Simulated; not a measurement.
# V2Rh4Sn2, PBE: a self-consistent calculation at fixed positions

Program: an electronic-structure code (development build), plane waves with its own PAW datasets. The cell matches entry 1522973 of the Crystallography Open Database, at 0.989 times its volume per atom.

## Input

Lengths are in Å, energies in eV and positions fractional. Keys for the starting density, mixing and convergence are left out.

```yaml
crystal:
  lattice:
    - [3.08421987, 3.08421987, 6.16843973]
    - [-3.08421987, 3.08421987, 0.0]
    - [3.08421987, 3.08421987, 0.0]
  atoms:
    - { symbol: V, position: [0.0, 0.5, 0.5], spin: 2, spin_axis: [1.0, 0.0, 0.0] }
    - { symbol: V, position: [0.5, 0.0, 0.5], spin: 2, spin_axis: [-0.5, 0.86602, 0.0] }
    - { symbol: Rh, position: [0.25, 0.0, 0.25], spin: 1, spin_axis: [-0.49999, -0.86603, 0.0] }
    - { symbol: Rh, position: [0.75, 0.5, 0.25], spin: 1, spin_axis: [1.0, 1.0e-05, 0.0] }
    - { symbol: Rh, position: [0.25, 0.5, 0.75], spin: 1, spin_axis: [-0.50002, 0.86602, 0.0] }
    - { symbol: Rh, position: [0.75, 0.0, 0.75], spin: 1, spin_axis: [-0.49998, -0.86604, 0.0] }
    - { symbol: Sn, position: [0.0, 0.0, 0.0] }
    - { symbol: Sn, position: [0.5, 0.5, 0.0] }
kpoints:
  mp_grid: { grid: [3, 4, 5], shift: [0.0, 0.0, 0.0] }
magnetization:
  noncollinear: true
  spin_orbit: false
scf:
  occupations: { method: fermi_dirac, width: 0.1219 }
hamiltonian:
  pseudopotentials: { kind: paw }
  xc: pbe
basis:
  ecutwfc: 420
```

## Result

- Free energy: -43487.1645 eV per cell, -5435.8956 eV per atom (its zero depends on the PAW datasets)
- Energy extrapolated to zero smearing: -43486.8956 eV per cell
- Valence electrons: 122
- k-points at the start of the run: 24
- Spin: spinor wavefunctions
- Total spin moment of the cell: about (2.2, 3.8, 0.0) μB

Electrons near each atom are the smooth valence density's integral over a sphere (radii in Å: V 1.40, Rh 1.40, Sn 1.40). The spheres may overlap, only waves up to 11 Å⁻¹ are summed, and the values aren't ionic charges. The spin moments are the program's own, under a smooth weight round each atom that overlaps its neighbours', so an atom can show some of a neighbour's spin and they needn't add up to the total.

| Atom | Electrons | Spin moment (x, y, z), μB |
|---|---|---|
| V 1 | 12.29 | 0.70, 1.20, 0.00 |
| V 2 | 12.29 | 0.70, 1.20, 0.00 |
| Rh 3 | 16.51 | 0.13, 0.22, 0.00 |
| Rh 4 | 16.51 | 0.13, 0.22, 0.00 |
| Rh 5 | 16.51 | 0.13, 0.22, 0.00 |
| Rh 6 | 16.51 | 0.13, 0.22, 0.00 |
| Sn 7 | 12.65 | 0.01, 0.01, 0.00 |
| Sn 8 | 12.65 | 0.01, 0.01, 0.00 |

Long-wave Fourier components of the smooth valence density, as the integral over the cell of the density times exp(-iG·r), in electrons:

| h k l | d, Å | Re | Im |
|---|---|---|---|
| 0 0 1 | 3.561 | -0.04 | 0.00 |
| 1 1 0 | 3.561 | -0.04 | 0.00 |
| 1 -1 0 | 3.561 | -0.04 | 0.00 |
| 2 0 1 | 3.561 | -0.04 | 0.00 |
| 1 1 1 | 3.084 | -10.3 | 0.00 |
| 1 -1 1 | 3.084 | -10.3 | 0.00 |
| 2 0 0 | 3.084 | -10.3 | 0.00 |
| 2 0 2 | 2.181 | 54.4 | 0.00 |
| 0 2 0 | 2.181 | 54.4 | 0.00 |
| 1 1 -1 | 2.181 | 54.4 | 0.00 |
| 1 -1 -1 | 2.181 | 54.4 | 0.00 |
| 3 1 1 | 2.181 | 54.4 | 0.00 |
| 3 -1 1 | 2.181 | 54.4 | 0.00 |
| 1 1 2 | 1.860 | -1.01 | 0.00 |

This state isn't known to be the ground state.
